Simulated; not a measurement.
# B2O6Li2Cd2, r2SCAN: a self-consistent calculation at fixed positions

Program: an electronic-structure code (development build), plane waves with its own PAW datasets. The cell is strained, with displaced atoms. It was generated, and needn't be a real material.

## Input

Lengths are in Å, energies in eV and positions fractional. Keys for the starting density, mixing and convergence are left out.

```yaml
crystal:
  lattice:
    - [2.023184, 4.030251, 2.636832]
    - [6.242132, -0.0091, 0.001792]
    - [-0.035433, 0.147497, -5.299758]
  atoms:
    - { symbol: B, position: [0.18199, 0.720318, 0.910179] }
    - { symbol: B, position: [0.777958, 0.278657, 0.051031] }
    - { symbol: O, position: [0.359406, 0.807769, 0.861352] }
    - { symbol: O, position: [0.630766, 0.1941, 0.15266] }
    - { symbol: O, position: [0.256646, 0.70167, 0.219561] }
    - { symbol: O, position: [0.725058, 0.310059, 0.774087] }
    - { symbol: Li, position: [0.42417, 0.340827, 0.3717] }
    - { symbol: Li, position: [0.533266, 0.680778, 0.624671] }
    - { symbol: Cd, position: [0.161703, 0.240517, 0.749613] }
    - { symbol: Cd, position: [0.876605, 0.75483, 0.272212] }
    - { symbol: O, position: [0.081444, 0.304188, 0.31045] }
    - { symbol: O, position: [0.008505, 0.638336, 0.770079] }
kpoints:
  mp_grid: { grid: [5, 3, 4], shift: [0.0, 0.0, 0.0] }
magnetization:
  spin_polarized: false
scf:
  occupations: { method: fermi_dirac, width: 0.0198 }
  lower_state_search: "off"
hamiltonian:
  pseudopotentials: { kind: paw }
  xc: r2scan
basis:
  ecutwfc: 500
```

## Result

- Free energy: -20678.7363 eV per cell, -1723.2280 eV per atom (its zero depends on the PAW datasets)
- Energy extrapolated to zero smearing: -20678.7363 eV per cell
- Valence electrons: 88
- k-points at the start of the run: 31
- Spin: not polarised

Electrons near each atom are the smooth valence density's integral over a sphere (radii in Å: B 1.15, O 0.95, Li 1.40, Cd 1.40). The spheres may overlap, only waves up to 11 Å⁻¹ are summed, and the values aren't ionic charges.

| Atom | Electrons |
|---|---|
| B 1 | 6.21 |
| B 2 | 4.77 |
| O 3 | 5.89 |
| O 4 | 5.88 |
| O 5 | 5.86 |
| O 6 | 5.91 |
| Li 7 | 4.14 |
| Li 8 | 3.60 |
| Cd 9 | 18.69 |
| Cd 10 | 18.65 |
| O 11 | 5.75 |
| O 12 | 6.12 |

Long-wave Fourier components of the smooth valence density, as its integral over the cell times exp(-iG·r), in electrons:

| h k l | d, Å | Re | Im |
|---|---|---|---|
| 0 1 0 | 5.611 | -6.97 | -0.74 |
| 0 0 1 | 4.517 | 4.91 | 0.55 |
| 1 0 -1 | 4.391 | -22.3 | 1.44 |
| 1 1 0 | 4.341 | -12.0 | 4.07 |
| 1 0 0 | 4.105 | 18.4 | -6.11 |
| 0 1 1 | 3.981 | 23.1 | -1.05 |
| 1 1 -1 | 3.975 | -15.7 | 1.52 |
| 0 1 -1 | 3.187 | -15.8 | 1.92 |
| 1 -1 -1 | 3.101 | -4.37 | 0.20 |
| 1 2 0 | 3.011 | -15.6 | 1.55 |
| 0 2 0 | 2.806 | -47.0 | -1.57 |
| 1 -1 0 | 2.783 | 2.91 | -2.51 |
| 1 2 -1 | 2.690 | 9.37 | -2.19 |
| 0 2 1 | 2.666 | -0.62 | 0.76 |

This state isn't known to be the ground state.
